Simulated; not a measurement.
# CrCl2, B3LYP: a self-consistent calculation at fixed positions

Program: an electronic-structure code (development build), plane waves with its own PAW datasets. The cell is a known structure type with other elements put in, at an estimated volume. It was generated, and needn't be a real material.

## Input

Lengths are in Å, energies in eV and positions fractional. Keys for the starting density, mixing and convergence are left out.

```yaml
crystal:
  lattice:
    - [3.546443, 0.0, 0.0]
    - [-1.773222, 3.071312, 0.0]
    - [-1.773222, 1.023767, 5.775652]
  atoms:
    - { symbol: Cr, position: [0.0, 0.0, 0.0], spin: 3.0 }
    - { symbol: Cl, position: [0.58913, 0.41087, 0.7674], spin: 0.0 }
    - { symbol: Cl, position: [0.41087, 0.58913, 0.2326], spin: 0.0 }
kpoints:
  mp_grid: { grid: [6, 6, 3], shift: [0, 0, 0] }
magnetization:
  spin_polarized: true
scf:
  occupations: { method: fermi_dirac }
hamiltonian:
  pseudopotentials: { kind: paw }
  xc: b3lyp
basis:
  ecutwfc: 420
```

## Result

- Free energy: -5556.4591 eV per cell, -1852.1530 eV per atom (its zero depends on the PAW datasets)
- Energy extrapolated to zero smearing: -5556.4591 eV per cell
- Valence electrons: 28
- k-points at the start of the run: 34
- Spin: collinear
- Total spin moment of the cell: about 4.0 μB

Electrons near each atom are the smooth valence density's integral over a sphere (radii in Å: Cr 1.40, Cl 1.28). The spheres may overlap, only waves up to 11 Å⁻¹ are summed, and the values aren't ionic charges. The spin moments are the program's own, from other spheres that don't overlap.

| Atom | Electrons | Spin moment, μB |
|---|---|---|
| Cr 1 | 13.14 | 3.46 |
| Cl 2 | 6.34 | 0.05 |
| Cl 3 | 6.34 | 0.05 |

Long-wave Fourier components of the smooth valence density, as the integral over the cell of the density times exp(-iG·r), in electrons:

| h k l | d, Å | Re | Im |
|---|---|---|---|
| 0 0 1 | 5.776 | 13.5 | 0.00 |
| 0 1 0 | 3.024 | 3.37 | 0.00 |
| 1 -1 -1 | 3.024 | 3.36 | 0.00 |
| 1 0 0 | 3.024 | 3.37 | 0.00 |
| 0 1 1 | 2.895 | 12.0 | 0.00 |
| 1 -1 0 | 2.895 | 12.1 | 0.00 |
| 1 0 -1 | 2.895 | 12.0 | 0.00 |
| 0 0 2 | 2.888 | 2.70 | 0.00 |
| 0 1 -1 | 2.505 | 4.99 | 0.00 |
| 1 -1 -2 | 2.505 | 4.97 | 0.00 |
| 1 0 1 | 2.505 | 4.99 | 0.00 |
| 0 1 2 | 2.299 | 11.7 | 0.00 |
| 1 0 -2 | 2.299 | 11.7 | 0.00 |
| 1 -1 1 | 2.299 | 11.9 | 0.00 |

This state isn't known to be the ground state.
